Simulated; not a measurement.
# Rb2O6C2H2, r2SCAN: a self-consistent calculation at fixed positions

Program: an electronic-structure code (development build), plane waves with its own PAW datasets. The cell is disordered. It was generated, and needn't be a real material.

## Input

Lengths are in Å, energies in eV and positions fractional. Keys for the starting density, mixing and convergence are left out.

```yaml
crystal:
  lattice:
    - [5.362045, 0.50463, 0.11826]
    - [0.083816, 5.682725, -0.636637]
    - [-1.30361, 0.253278, 5.483087]
  atoms:
    - { symbol: Rb, position: [0.599767, 0.610427, 0.206692] }
    - { symbol: Rb, position: [0.70886, 0.084947, 0.737882] }
    - { symbol: O, position: [0.066051, 0.810468, 0.204018] }
    - { symbol: O, position: [0.29936, 0.446339, 0.681475] }
    - { symbol: O, position: [0.993953, 0.491063, 0.783904] }
    - { symbol: O, position: [0.3372, 0.760301, 0.72223] }
    - { symbol: O, position: [0.210505, 0.929873, 0.966988] }
    - { symbol: O, position: [0.923026, 0.190474, 0.336962] }
    - { symbol: C, position: [0.243051, 0.248014, 0.917951] }
    - { symbol: C, position: [0.142575, 0.499122, 0.356094] }
    - { symbol: H, position: [0.216477, 0.236068, 0.477803] }
    - { symbol: H, position: [0.205804, 0.885296, 0.474711] }
kpoints:
  mp_grid: { grid: [4, 3, 3], shift: [0.0, 0.5, 0.5] }
magnetization:
  spin_polarized: false
scf:
  occupations: { method: fermi_dirac }
  lower_state_search: "off"
hamiltonian:
  pseudopotentials: { kind: paw }
  xc: r2scan
basis:
  ecutwfc: 500
```

## Result

- Free energy: -10473.5704 eV per cell, -872.7975 eV per atom (its zero depends on the PAW datasets)
- Energy extrapolated to zero smearing: -10473.4800 eV per cell
- Valence electrons: 64
- k-points at the start of the run: 19
- Spin: not polarised

Electrons near each atom are the smooth valence density's integral over a sphere (radii in Å: Rb 1.40, O 0.95, C 1.06, H 0.66). The spheres may overlap, only waves up to 11 Å⁻¹ are summed, and the values aren't ionic charges.

| Atom | Electrons |
|---|---|
| Rb 1 | 7.50 |
| Rb 2 | 7.50 |
| O 3 | 5.34 |
| O 4 | 5.39 |
| O 5 | 5.32 |
| O 6 | 5.37 |
| O 7 | 5.33 |
| O 8 | 5.34 |
| C 9 | 3.07 |
| C 10 | 3.04 |
| H 11 | 0.47 |
| H 12 | 0.43 |

Long-wave Fourier components of the smooth valence density, as the integral over the cell of the density times exp(-iG·r), in electrons:

| h k l | d, Å | Re | Im |
|---|---|---|---|
| 0 1 0 | 5.681 | -3.20 | 2.99 |
| 0 0 1 | 5.516 | 2.65 | 5.77 |
| 1 0 0 | 5.250 | 7.64 | -11.2 |
| 1 0 -1 | 4.248 | -6.81 | 2.34 |
| 0 1 -1 | 4.053 | 0.09 | 4.88 |
| 1 1 0 | 4.050 | 8.09 | -0.70 |
| 0 1 1 | 3.868 | 8.56 | 4.38 |
| 1 -1 0 | 3.687 | -5.11 | 7.10 |
| 1 1 -1 | 3.601 | 7.34 | 1.62 |
| 1 0 1 | 3.474 | 6.23 | -8.36 |
| 1 -1 -1 | 3.233 | 8.47 | 0.43 |
| 1 1 1 | 3.007 | -7.04 | -10.1 |
| 1 -1 1 | 2.921 | -4.25 | -20.0 |
| 0 2 0 | 2.841 | 1.65 | 0.05 |

This state isn't known to be the ground state.
